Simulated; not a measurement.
# Cu3Rh, r2SCAN: a self-consistent calculation at fixed positions

Program: an electronic-structure code (development build), plane waves with its own PAW datasets. The cell is a known structure type with other elements put in, then strained and with its atoms displaced. It was generated, and needn't be a real material.

## Input

Lengths are in Å, energies in eV and positions fractional. Keys for the starting density, mixing and convergence are left out.

```yaml
crystal:
  lattice:
    - [3.590542, -0.097765, -0.029218]
    - [-0.097765, 3.695543, -0.066173]
    - [-0.028918, -0.065493, 3.46598]
  atoms:
    - { symbol: Cu, position: [0.991935, 0.507293, 0.488552] }
    - { symbol: Cu, position: [0.469813, 0.983985, 0.504597] }
    - { symbol: Cu, position: [0.501651, 0.494236, 0.968045] }
    - { symbol: Rh, position: [0.984484, 0.998935, 0.031275] }
kpoints:
  mp_grid: { grid: [5, 5, 5], shift: [0.0, 0.0, 0.0] }
magnetization:
  spin_polarized: false
scf:
  occupations: { method: cold, width: 0.2537 }
  lower_state_search: "off"
hamiltonian:
  pseudopotentials: { kind: paw }
  xc: r2scan
basis:
  ecutwfc: 500
```

## Result

- Free energy: -26308.5111 eV per cell, -6577.1278 eV per atom (its zero depends on the PAW datasets)
- Energy extrapolated to zero smearing: -26308.5280 eV per cell
- Valence electrons: 74
- k-points at the start of the run: 63
- Spin: not polarised

Electrons near each atom are the smooth valence density's integral over a sphere (radii in Å: Cu 1.40, Rh 1.40). The spheres may overlap, only waves up to 11 Å⁻¹ are summed, and the values aren't ionic charges.

| Atom | Electrons |
|---|---|
| Cu 1 | 19.10 |
| Cu 2 | 19.12 |
| Cu 3 | 19.04 |
| Rh 4 | 16.64 |

Long-wave Fourier components of the smooth valence density, as its integral over the cell times exp(-iG·r), in electrons:

| h k l | d, Å | Re | Im |
|---|---|---|---|
| 0 1 0 | 3.689 | -3.43 | 1.83 |
| 1 0 0 | 3.586 | -3.23 | -0.81 |
| 0 0 1 | 3.464 | -4.00 | 0.09 |
| 1 -1 0 | 2.644 | -4.10 | -2.32 |
| 0 1 -1 | 2.574 | -4.22 | 0.76 |
| 1 0 -1 | 2.514 | -4.69 | 8.59 |
| 1 1 0 | 2.505 | -3.79 | -2.59 |
| 0 1 1 | 2.479 | -4.08 | -5.39 |
| 1 0 1 | 2.469 | -4.20 | -2.87 |
| 1 -1 1 | 2.116 | 42.5 | 3.77 |
| 1 -1 -1 | 2.088 | 41.6 | 0.80 |
| 1 1 -1 | 2.067 | 40.9 | 2.92 |
| 1 1 1 | 1.994 | 39.9 | 5.74 |
| 0 2 0 | 1.845 | 37.4 | 2.00 |

This state isn't known to be the ground state.
